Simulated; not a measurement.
# PtNi, PBE: a self-consistent calculation at fixed positions

Program: an electronic-structure code (development build), plane waves with its own PAW datasets. The cell is a known structure type with other elements put in, then strained and with its atoms displaced. It was generated, and needn't be a real material.

## Input

Lengths are in Å, energies in eV and positions fractional. Keys for the starting density, mixing and convergence are left out.

```yaml
crystal:
  lattice:
    - [3.02562, -0.004254, -0.076724]
    - [-0.004254, 3.029297, 0.00965]
    - [-0.076724, 0.00965, 3.001093]
  atoms:
    - { symbol: Pt, position: [0.517255, 0.43877, 0.513982] }
    - { symbol: Ni, position: [0.981785, 0.050004, 0.072754] }
kpoints:
  mp_grid: { grid: [6, 6, 6], shift: [0.0, 0.5, 0.5] }
magnetization:
  spin_polarized: false
scf:
  occupations: { method: fermi_dirac }
  lower_state_search: "off"
hamiltonian:
  pseudopotentials: { kind: paw }
  xc: pbe
basis:
  ecutwfc: 420
```

## Result

- Free energy: -18362.2813 eV per cell, -9181.1406 eV per atom (its zero depends on the PAW datasets)
- Energy extrapolated to zero smearing: -18362.2247 eV per cell
- Valence electrons: 36
- k-points at the start of the run: 108
- Spin: not polarised

Electrons near each atom are the smooth valence density's integral over a sphere (radii in Å: Pt 1.40, Ni 1.38). The spheres may overlap, only waves up to 11 Å⁻¹ are summed, and the values aren't ionic charges.

| Atom | Electrons |
|---|---|
| Pt 1 | 17.10 |
| Ni 2 | 17.98 |

Long-wave Fourier components of the smooth valence density, as its integral over the cell times exp(-iG·r), in electrons:

| h k l | d, Å | Re | Im |
|---|---|---|---|
| 0 1 0 | 3.029 | 2.86 | -8.36 |
| 1 0 0 | 3.023 | 2.70 | 2.75 |
| 0 0 1 | 2.998 | 1.40 | -5.07 |
| 1 0 -1 | 2.185 | 16.8 | 5.91 |
| 1 -1 0 | 2.142 | 16.3 | 1.22 |
| 0 1 1 | 2.138 | 14.7 | -5.61 |
| 1 1 0 | 2.137 | 17.6 | -0.26 |
| 0 1 -1 | 2.124 | 17.1 | 4.75 |
| 1 0 1 | 2.076 | 16.8 | -4.94 |
| 1 -1 -1 | 1.778 | 1.30 | 9.29 |
| 1 1 -1 | 1.767 | 4.38 | 0.59 |
| 1 1 1 | 1.715 | 2.60 | -6.42 |
| 1 -1 1 | 1.711 | 5.16 | 2.29 |
| 0 2 0 | 1.515 | 8.83 | -2.27 |

This state isn't known to be the ground state.
